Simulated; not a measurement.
# Se8Cu4Ce4, PBE: a self-consistent calculation at fixed positions

Program: an electronic-structure code (development build), plane waves with its own PAW datasets. The cell matches entry 1532580 of the Crystallography Open Database, at 0.980 times its volume per atom.

## Input

Lengths are in Å, energies in eV and positions fractional. Keys for the starting density, mixing and convergence are left out.

```yaml
crystal:
  lattice:
    - [6.716665, 0.0, 0.0]
    - [0.0, 7.479502, 0.0]
    - [-0.915514, 0.0, 7.056768]
  atoms:
    - { symbol: Se, position: [0.58427, 0.27451, 0.0001] }
    - { symbol: Se, position: [0.41573, 0.77451, 0.4999] }
    - { symbol: Se, position: [0.41573, 0.72549, 0.9999] }
    - { symbol: Se, position: [0.58427, 0.22549, 0.5001] }
    - { symbol: Se, position: [0.09708, 0.38993, 0.27863] }
    - { symbol: Se, position: [0.90292, 0.88993, 0.22137] }
    - { symbol: Se, position: [0.90292, 0.61007, 0.72137] }
    - { symbol: Se, position: [0.09708, 0.11007, 0.77863] }
    - { symbol: Cu, position: [0.0717, 0.6618, 0.0515] }
    - { symbol: Cu, position: [0.9283, 0.1618, 0.4485] }
    - { symbol: Cu, position: [0.9283, 0.3382, 0.9485] }
    - { symbol: Cu, position: [0.0717, 0.8382, 0.5515] }
    - { symbol: Ce, position: [0.30802, 0.04914, 0.1993] }
    - { symbol: Ce, position: [0.69198, 0.54914, 0.3007] }
    - { symbol: Ce, position: [0.69198, 0.95086, 0.8007] }
    - { symbol: Ce, position: [0.30802, 0.45086, 0.6993] }
kpoints:
  mp_grid: { grid: [3, 3, 3], shift: [0.5, 0.0, 0.5] }
magnetization:
  spin_polarized: false
scf:
  occupations: { method: fermi_dirac }
  lower_state_search: "off"
hamiltonian:
  pseudopotentials: { kind: paw }
  xc: pbe
basis:
  ecutwfc: 420
```

## Result

- Free energy: -96575.0313 eV per cell, -6035.9395 eV per atom (its zero depends on the PAW datasets)
- Energy extrapolated to zero smearing: -96574.4225 eV per cell
- Valence electrons: 252
- k-points at the start of the run: 10
- Spin: not polarised

Electrons near each atom are the smooth valence density's integral over a sphere (radii in Å: Se 1.40, Cu 1.40, Ce 1.40). The spheres may overlap, only waves up to 11 Å⁻¹ are summed, and the values aren't ionic charges.

| Atom | Electrons |
|---|---|
| Se 1 | 15.19 |
| Se 2 | 15.19 |
| Se 3 | 15.19 |
| Se 4 | 15.19 |
| Se 5 | 15.16 |
| Se 6 | 15.16 |
| Se 7 | 15.16 |
| Se 8 | 15.16 |
| Cu 9 | 18.57 |
| Cu 10 | 18.57 |
| Cu 11 | 18.57 |
| Cu 12 | 18.57 |
| Ce 13 | 9.31 |
| Ce 14 | 9.31 |
| Ce 15 | 9.31 |
| Ce 16 | 9.31 |

Long-wave Fourier components of the smooth valence density, as its integral over the cell times exp(-iG·r), in electrons:

| h k l | d, Å | Re | Im |
|---|---|---|---|
| 1 0 0 | 6.661 | 48.0 | 0.00 |
| 0 1 1 | 5.133 | -25.2 | 0.00 |
| 0 1 -1 | 5.133 | -25.2 | 0.00 |
| 1 1 0 | 4.974 | 23.5 | 0.00 |
| 1 -1 0 | 4.974 | -23.5 | 0.00 |
| 1 1 -1 | 4.263 | -23.0 | 0.00 |
| 1 -1 -1 | 4.263 | -23.0 | 0.00 |
| 1 1 1 | 3.893 | -14.8 | 0.00 |
| 1 -1 1 | 3.893 | -14.8 | 0.00 |
| 0 2 0 | 3.740 | -46.0 | 0.00 |
| 0 0 2 | 3.528 | 34.0 | 0.00 |
| 2 0 0 | 3.330 | 60.5 | 0.00 |
| 0 2 1 | 3.304 | 15.8 | 0.00 |
| 0 2 -1 | 3.304 | -15.8 | 0.00 |

This state isn't known to be the ground state.
